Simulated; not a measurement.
# S3Tl3As, PBE: a self-consistent calculation at fixed positions

Program: an electronic-structure code (development build), plane waves with its own PAW datasets. The cell is a crystal's, with a point defect. It was generated, and needn't be a real material.

## Input

Lengths are in Å, energies in eV and positions fractional. Keys for the starting density, mixing and convergence are left out.

```yaml
crystal:
  lattice:
    - [5.815518, 0.132924, -0.053141]
    - [-1.462427, 5.842551, 0.10661]
    - [-1.685765, -2.163733, 5.370647]
  atoms:
    - { symbol: S, position: [0.018435, 0.052937, 0.622924] }
    - { symbol: Tl, position: [0.600612, 0.995407, 0.017472] }
    - { symbol: Tl, position: [0.027657, 0.594603, 0.998958] }
    - { symbol: As, position: [0.409586, 0.416978, 0.373386] }
    - { symbol: S, position: [0.441787, 0.480287, 0.066936] }
    - { symbol: S, position: [0.06888, 0.44204, 0.417562] }
    - { symbol: Tl, position: [0.400075, 0.054966, 0.418573] }
kpoints:
  mp_grid: { grid: [4, 4, 4], shift: [0.5, 0.5, 0.5] }
magnetization:
  spin_polarized: false
scf:
  occupations: { method: fermi_dirac }
  lower_state_search: "off"
hamiltonian:
  pseudopotentials: { kind: paw }
  xc: pbe
basis:
  ecutwfc: 420
```

## Result

- Free energy: -41891.8086 eV per cell, -5984.5441 eV per atom (its zero depends on the PAW datasets)
- Energy extrapolated to zero smearing: -41891.7573 eV per cell
- Valence electrons: 72
- k-points at the start of the run: 32
- Spin: not polarised

Electrons near each atom are the smooth valence density's integral over a sphere (radii in Å: S 1.32, Tl 1.40, As 1.40). The spheres may overlap, only waves up to 11 Å⁻¹ are summed, and the values aren't ionic charges.

| Atom | Electrons |
|---|---|
| S 1 | 5.02 |
| Tl 2 | 11.17 |
| Tl 3 | 11.26 |
| As 4 | 14.82 |
| S 5 | 5.51 |
| S 6 | 5.35 |
| Tl 7 | 11.48 |

Long-wave Fourier components of the smooth valence density, as its integral over the cell times exp(-iG·r), in electrons:

| h k l | d, Å | Re | Im |
|---|---|---|---|
| 0 1 0 | 5.495 | -4.19 | -7.56 |
| 0 0 1 | 5.388 | -0.67 | -16.3 |
| 1 0 0 | 5.256 | -12.7 | -12.7 |
| 0 1 -1 | 4.786 | 3.74 | 6.07 |
| 1 0 -1 | 4.764 | 13.9 | -0.86 |
| 1 -1 0 | 4.620 | -4.08 | -0.48 |
| 1 1 -1 | 3.634 | -14.2 | 4.22 |
| 1 -1 -1 | 3.567 | -13.6 | 8.03 |
| 1 -1 1 | 3.451 | -15.9 | 2.20 |
| 0 1 1 | 3.307 | -5.92 | 18.5 |
| 1 1 0 | 3.301 | -11.7 | 17.2 |
| 1 0 1 | 3.207 | -0.48 | 22.9 |
| 0 2 -1 | 2.897 | -5.76 | -0.58 |
| 1 0 -2 | 2.877 | -11.0 | 9.92 |

This state isn't known to be the ground state.
